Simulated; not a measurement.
# K5PbAu2Se4, a composed functional: a self-consistent calculation at fixed positions

Program: an electronic-structure code (development build), plane waves with its own PAW datasets. The cell is a crystal's, with a point defect. It was generated, and needn't be a real material.

## Input

Lengths are in Å, energies in eV and positions fractional. Keys for the starting density, mixing and convergence are left out.

```yaml
crystal:
  lattice:
    - [4.585051, 2.65573, 6.019113]
    - [-4.422702, 2.515597, 5.95899]
    - [-0.040184, -5.098874, 5.958167]
  atoms:
    - { symbol: K, position: [0.959586, 0.533513, 0.258343] }
    - { symbol: Pb, position: [0.240385, 0.969979, 0.530771] }
    - { symbol: K, position: [0.54623, 0.237689, 0.963747] }
    - { symbol: K, position: [0.051653, 0.46093, 0.753223] }
    - { symbol: K, position: [0.748265, 0.046308, 0.478544] }
    - { symbol: K, position: [0.455399, 0.754123, 0.04179] }
    - { symbol: Au, position: [0.002575, 0.997308, 0.005513] }
    - { symbol: Au, position: [0.492949, 0.511679, 0.500895] }
    - { symbol: Se, position: [0.130057, 0.143194, 0.137189] }
    - { symbol: Se, position: [0.371606, 0.362586, 0.369278] }
    - { symbol: Se, position: [0.875834, 0.875831, 0.861738] }
    - { symbol: Se, position: [0.631468, 0.6362, 0.627836] }
kpoints:
  mp_grid: { grid: [3, 3, 3], shift: [0.0, 0.0, 0.5] }
magnetization:
  spin_polarized: false
scf:
  occupations: { method: fermi_dirac }
  lower_state_search: "off"
hamiltonian:
  pseudopotentials: { kind: paw }
  xc: { exchange: { b88: 0.34, rpbe: 0.66 }, correlation: lyp }
total_charge: 1
basis:
  ecutwfc: 420
```

## Result

- Free energy: -67873.8004 eV per cell, -5656.1500 eV per atom (its zero depends on the PAW datasets)
- Energy extrapolated to zero smearing: -67873.8000 eV per cell
- Valence electrons: 160
- k-points at the start of the run: 14
- Spin: not polarised

Electrons near each atom are the smooth valence density's integral over a sphere (radii in Å: K 1.40, Pb 1.40, Au 1.40, Se 1.40). The spheres may overlap, only waves up to 11 Å⁻¹ are summed, and the values aren't ionic charges.

| Atom | Electrons |
|---|---|
| K 1 | 7.83 |
| Pb 2 | 11.77 |
| K 3 | 7.82 |
| K 4 | 7.83 |
| K 5 | 7.84 |
| K 6 | 7.82 |
| Au 7 | 17.94 |
| Au 8 | 17.96 |
| Se 9 | 15.07 |
| Se 10 | 15.07 |
| Se 11 | 15.12 |
| Se 12 | 15.11 |

Long-wave Fourier components of the smooth valence density, as its integral over the cell times exp(-iG·r), in electrons:

| h k l | d, Å | Re | Im |
|---|---|---|---|
| 1 0 0 | 7.253 | 1.00 | -6.01 |
| 0 0 1 | 7.041 | -5.94 | 0.38 |
| 0 1 0 | 7.029 | 5.40 | 0.07 |
| 1 1 1 | 5.978 | -2.72 | 6.00 |
| 0 1 1 | 5.872 | 15.5 | -0.26 |
| 1 1 0 | 5.856 | 21.7 | -3.88 |
| 1 0 1 | 5.848 | 20.6 | 3.84 |
| 1 0 -1 | 4.512 | 65.1 | 3.03 |
| 1 -1 0 | 4.502 | 64.6 | -0.93 |
| 0 1 -1 | 4.393 | 62.4 | -3.35 |
| 2 1 1 | 3.923 | -13.9 | 2.56 |
| 1 1 2 | 3.859 | -13.6 | -4.13 |
| 1 2 1 | 3.857 | -16.1 | 5.20 |
| 1 -1 -1 | 3.834 | -0.97 | 2.35 |

This state isn't known to be the ground state.
